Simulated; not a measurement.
# K2Cu2C6Hf2, PBEsol +U: a self-consistent calculation at fixed positions

Program: an electronic-structure code (development build), plane waves with its own PAW datasets. The cell is a crystal's, with a point defect. It was generated, and needn't be a real material.

## Input

Lengths are in Å, energies in eV and positions fractional. Keys for the starting density, mixing and convergence are left out.

```yaml
crystal:
  lattice:
    - [3.32067, -0.010246, 0.004396]
    - [1.679646, -6.327236, 0.010562]
    - [-0.01155, 0.01166, -8.729817]
  atoms:
    - { symbol: K, position: [0.731544, 0.493051, 0.732303] }
    - { symbol: K, position: [0.289184, 0.448708, 0.221594] }
    - { symbol: Cu, position: [0.449721, 0.095158, 0.755676] }
    - { symbol: C, position: [0.524004, 0.892242, 0.257275] }
    - { symbol: Hf, position: [0.017585, 0.979617, 0.00094] }
    - { symbol: Hf, position: [0.962332, 0.988431, 0.512176] }
    - { symbol: C, position: [0.160933, 0.82518, 0.72977] }
    - { symbol: C, position: [0.005959, 0.126277, 0.294854] }
    - { symbol: Cu, position: [0.373407, 0.2762, 0.942958] }
    - { symbol: C, position: [0.629492, 0.755924, 0.444442] }
    - { symbol: C, position: [0.657669, 0.789731, 0.02241] }
    - { symbol: C, position: [0.333697, 0.241545, 0.5547] }
kpoints:
  mp_grid: { grid: [6, 3, 2], shift: [0.5, 0.5, 0.5] }
magnetization:
  spin_polarized: false
scf:
  occupations: { method: fermi_dirac, width: 0.0221 }
  lower_state_search: "off"
hamiltonian:
  pseudopotentials: { kind: paw }
  xc: pbesol
  hubbard:
    projectors: all-electron-ortho-atomic
    sites: [{ species: Hf, l: d, u_eff: 2.29 }]
total_charge: -1
basis:
  ecutwfc: 420
```

## Result

- Free energy: -48852.0528 eV per cell, -4071.0044 eV per atom (its zero depends on the PAW datasets)
- Energy extrapolated to zero smearing: -48852.0478 eV per cell
- Valence electrons: 133
- k-points at the start of the run: 18
- Spin: not polarised

Electrons near each atom are the smooth valence density's integral over a sphere (radii in Å: K 1.40, Cu 1.40, C 1.06, Hf 1.40). The spheres may overlap, only waves up to 11 Å⁻¹ are summed, and the values aren't ionic charges.

| Atom | Electrons |
|---|---|
| K 1 | 8.04 |
| K 2 | 7.97 |
| Cu 3 | 19.36 |
| C 4 | 3.33 |
| Hf 5 | 24.46 |
| Hf 6 | 24.47 |
| C 7 | 3.45 |
| C 8 | 3.44 |
| Cu 9 | 19.05 |
| C 10 | 3.51 |
| C 11 | 3.74 |
| C 12 | 3.50 |

Eigenvalues of the Hubbard occupation matrices (for one spin):

- Hf 5 5d: 0.18 0.22 0.30 0.35 0.48
- Hf 6 5d: 0.22 0.23 0.24 0.38 0.42

Long-wave Fourier components of the smooth valence density, as its integral over the cell times exp(-iG·r), in electrons:

| h k l | d, Å | Re | Im |
|---|---|---|---|
| 0 0 1 | 8.730 | 13.3 | 22.4 |
| 0 1 0 | 6.322 | 51.3 | -19.2 |
| 0 1 -1 | 5.127 | -16.0 | -22.8 |
| 0 1 1 | 5.114 | 10.1 | -0.88 |
| 0 0 2 | 4.365 | 24.6 | 5.20 |
| 0 1 -2 | 3.596 | 21.1 | 3.26 |
| 0 1 2 | 3.587 | 39.3 | 3.31 |
| 1 1 0 | 3.217 | 8.25 | 18.0 |
| 1 0 0 | 3.207 | 6.14 | -13.0 |
| 0 2 0 | 3.161 | 27.7 | 4.54 |
| 1 1 -1 | 3.021 | -4.62 | 19.5 |
| 1 1 1 | 3.015 | -9.78 | -3.93 |
| 1 0 -1 | 3.012 | -11.1 | -0.73 |
| 1 0 1 | 3.008 | -7.43 | -28.8 |

This state isn't known to be the ground state.
